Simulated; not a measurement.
# F6TiRb2K, a composed functional: a self-consistent calculation at fixed positions

Program: an electronic-structure code (development build), plane waves with its own PAW datasets. The cell matches entry 1540114 of the Crystallography Open Database, at 1.024 times its volume per atom.

## Input

Lengths are in Å, energies in eV and positions fractional. Keys for the starting density, mixing and convergence are left out.

```yaml
crystal:
  lattice:
    - [0.0, 4.49019586, 4.49019586]
    - [4.49019586, 0.0, 4.49019586]
    - [4.49019586, 4.49019586, 0.0]
  atoms:
    - { symbol: F, position: [0.7807, 0.2193, 0.2193] }
    - { symbol: F, position: [0.2193, 0.7807, 0.2193] }
    - { symbol: F, position: [0.2193, 0.7807, 0.7807] }
    - { symbol: F, position: [0.7807, 0.2193, 0.7807] }
    - { symbol: F, position: [0.2193, 0.2193, 0.7807] }
    - { symbol: F, position: [0.7807, 0.7807, 0.2193] }
    - { symbol: Ti, position: [0.0, 0.0, 0.0] }
    - { symbol: Rb, position: [0.25, 0.25, 0.25] }
    - { symbol: Rb, position: [0.75, 0.75, 0.75] }
    - { symbol: K, position: [0.5, 0.5, 0.5] }
kpoints:
  mp_grid: { grid: [4, 4, 4], shift: [0.0, 0.0, 0.0] }
magnetization:
  spin_polarized: false
scf:
  occupations: { method: fermi_dirac }
  lower_state_search: "off"
hamiltonian:
  pseudopotentials: { kind: paw }
  xc:
    exchange: { pbe: { weight: 1.0, kappa: 0.871, mu: 0.2317 } }
    correlation: pbesol
basis:
  ecutwfc: 420
```

## Result

- Free energy: -15499.0502 eV per cell, -1549.9050 eV per atom (its zero depends on the PAW datasets)
- Energy extrapolated to zero smearing: -15498.9168 eV per cell
- Valence electrons: 81
- k-points at the start of the run: 8
- Spin: not polarised

Electrons near each atom are the smooth valence density's integral over a sphere (radii in Å: F 0.96, Ti 1.40, Rb 1.40, K 1.40). The spheres may overlap, only waves up to 11 Å⁻¹ are summed, and the values aren't ionic charges.

| Atom | Electrons |
|---|---|
| F 1 | 6.72 |
| F 2 | 6.72 |
| F 3 | 6.72 |
| F 4 | 6.72 |
| F 5 | 6.72 |
| F 6 | 6.72 |
| Ti 7 | 11.68 |
| Rb 8 | 7.44 |
| Rb 9 | 7.44 |
| K 10 | 7.93 |

Long-wave Fourier components of the smooth valence density, as its integral over the cell times exp(-iG·r), in electrons:

| h k l | d, Å | Re | Im |
|---|---|---|---|
| 0 0 1 | 5.185 | 10.1 | 0.00 |
| 0 1 0 | 5.185 | 10.1 | 0.00 |
| 1 0 0 | 5.185 | 10.1 | 0.00 |
| 1 1 1 | 5.185 | 10.1 | 0.00 |
| 0 1 1 | 4.490 | 17.4 | 0.00 |
| 1 0 1 | 4.490 | 17.4 | 0.00 |
| 1 1 0 | 4.490 | 17.4 | 0.00 |
| 0 1 -1 | 3.175 | 12.1 | 0.00 |
| 1 0 -1 | 3.175 | 12.1 | 0.00 |
| 1 1 2 | 3.175 | 12.1 | 0.00 |
| 1 -1 0 | 3.175 | 12.1 | 0.00 |
| 1 2 1 | 3.175 | 12.1 | 0.00 |
| 2 1 1 | 3.175 | 12.1 | 0.00 |
| 0 1 2 | 2.708 | 0.35 | 0.00 |

This state isn't known to be the ground state.
